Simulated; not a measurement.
# Zn2O2EuSi2, PBE: a self-consistent calculation at fixed positions

Program: an electronic-structure code (development build), plane waves with its own PAW datasets. The cell is a known structure type with other elements put in, at an estimated volume. It was generated, and needn't be a real material.

## Input

Lengths are in Å, energies in eV and positions fractional. Keys for the starting density, mixing and convergence are left out.

```yaml
crystal:
  lattice:
    - [2.614331, 4.528153, 0.0]
    - [-2.614331, 4.528153, 0.0]
    - [0.0, 0.0, 7.742055]
  atoms:
    - { symbol: Zn, position: [0.6667, 0.6666, 0.7] }
    - { symbol: Zn, position: [0.3333, 0.3334, 0.3] }
    - { symbol: O, position: [0.6667, 0.6666, 0.45] }
    - { symbol: O, position: [0.3333, 0.3334, 0.55] }
    - { symbol: Eu, position: [0.0, 0.0, 0.0] }
    - { symbol: Si, position: [0.6667, 0.6666, 0.25] }
    - { symbol: Si, position: [0.3333, 0.3334, 0.75] }
kpoints:
  mp_grid: { grid: [4, 4, 3], shift: [0.0, 0.0, 0.5] }
magnetization:
  spin_polarized: false
scf:
  occupations: { method: fermi_dirac, width: 0.0753 }
  lower_state_search: "off"
hamiltonian:
  pseudopotentials: { kind: paw }
  xc: pbe
basis:
  ecutwfc: 420
```

## Result

- Free energy: -17802.4727 eV per cell, -2543.2104 eV per atom (its zero depends on the PAW datasets)
- Energy extrapolated to zero smearing: -17802.1620 eV per cell
- Valence electrons: 61
- k-points at the start of the run: 17
- Spin: not polarised

Electrons near each atom are the smooth valence density's integral over a sphere (radii in Å: Zn 1.40, O 0.95, Eu 1.40, Si 1.40). The spheres may overlap, only waves up to 11 Å⁻¹ are summed, and the values aren't ionic charges.

| Atom | Electrons |
|---|---|
| Zn 1 | 11.10 |
| Zn 2 | 11.10 |
| O 3 | 5.81 |
| O 4 | 5.81 |
| Eu 5 | 14.62 |
| Si 6 | 4.25 |
| Si 7 | 4.25 |

Long-wave Fourier components of the smooth valence density, as its integral over the cell times exp(-iG·r), in electrons:

| h k l | d, Å | Re | Im |
|---|---|---|---|
| 0 0 1 | 7.742 | -2.74 | 0.00 |
| 0 1 0 | 4.528 | -5.04 | 0.00 |
| 1 0 0 | 4.528 | -5.02 | 0.00 |
| 1 1 0 | 4.528 | -5.02 | 0.00 |
| 0 1 1 | 3.909 | 9.52 | 0.00 |
| 0 1 -1 | 3.909 | 29.2 | 0.00 |
| 1 0 1 | 3.909 | 9.52 | 0.00 |
| 1 0 -1 | 3.909 | 29.2 | 0.00 |
| 1 1 1 | 3.909 | 29.2 | 0.00 |
| 1 1 -1 | 3.909 | 9.52 | 0.00 |
| 0 0 2 | 3.871 | 1.03 | 0.00 |
| 0 1 2 | 2.942 | 17.5 | 0.00 |
| 0 1 -2 | 2.942 | 9.82 | 0.00 |
| 1 0 2 | 2.942 | 17.5 | 0.00 |

This state isn't known to be the ground state.
